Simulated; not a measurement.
# K2P2Mn2, r2SCAN: a self-consistent calculation at fixed positions

Program: an electronic-structure code (development build), plane waves with its own PAW datasets. The cell matches entry 1521902 of the Crystallography Open Database, at 1.019 times its volume per atom.

## Input

Lengths are in Å, energies in eV and positions fractional. Keys for the starting density, mixing and convergence are left out.

```yaml
crystal:
  lattice:
    - [4.261574, 0.0, 0.0]
    - [0.0, 4.261574, 0.0]
    - [0.0, 0.0, 7.664837]
  atoms:
    - { symbol: K, position: [0.0, 0.5, 0.644] }
    - { symbol: K, position: [0.5, 0.0, 0.356] }
    - { symbol: P, position: [0.0, 0.5, 0.182] }
    - { symbol: P, position: [0.5, 0.0, 0.818] }
    - { symbol: Mn, position: [0.0, 0.0, 0.0] }
    - { symbol: Mn, position: [0.5, 0.5, 0.0] }
kpoints:
  mp_grid: { grid: [4, 4, 3], shift: [0.0, 0.0, 0.0] }
magnetization:
  spin_polarized: false
scf:
  occupations: { method: fermi_dirac, width: 0.0352 }
  lower_state_search: "off"
hamiltonian:
  pseudopotentials: { kind: paw }
  xc: r2scan
basis:
  ecutwfc: 500
```

## Result

- Free energy: -12410.4148 eV per cell, -2068.4025 eV per atom (its zero depends on the PAW datasets)
- Energy extrapolated to zero smearing: -12410.3920 eV per cell
- Valence electrons: 58
- k-points at the start of the run: 12
- Spin: not polarised

Electrons near each atom are the smooth valence density's integral over a sphere (radii in Å: K 1.40, P 1.39, Mn 1.40). The spheres may overlap, only waves up to 11 Å⁻¹ are summed, and the values aren't ionic charges.

| Atom | Electrons |
|---|---|
| K 1 | 7.87 |
| K 2 | 7.87 |
| P 3 | 4.46 |
| P 4 | 4.46 |
| Mn 5 | 14.26 |
| Mn 6 | 14.26 |

Long-wave Fourier components of the smooth valence density, as its integral over the cell times exp(-iG·r), in electrons:

| h k l | d, Å | Re | Im |
|---|---|---|---|
| 0 0 1 | 7.665 | 22.0 | 0.00 |
| 0 0 2 | 3.832 | 16.8 | 0.00 |
| 0 1 1 | 3.725 | 0.00 | -4.51 |
| 0 1 -1 | 3.725 | 0.00 | 4.51 |
| 1 0 1 | 3.725 | 0.00 | 4.51 |
| 1 0 -1 | 3.725 | 0.00 | -4.51 |
| 1 1 0 | 3.013 | 7.01 | 0.00 |
| 1 -1 0 | 3.013 | 7.01 | 0.00 |
| 0 1 2 | 2.850 | 0.00 | 11.6 |
| 0 1 -2 | 2.850 | 0.00 | -11.6 |
| 1 0 2 | 2.850 | 0.00 | -11.6 |
| 1 0 -2 | 2.850 | 0.00 | 11.6 |
| 1 1 1 | 2.804 | 24.6 | 0.00 |
| 1 1 -1 | 2.804 | 24.6 | 0.00 |

This state isn't known to be the ground state.
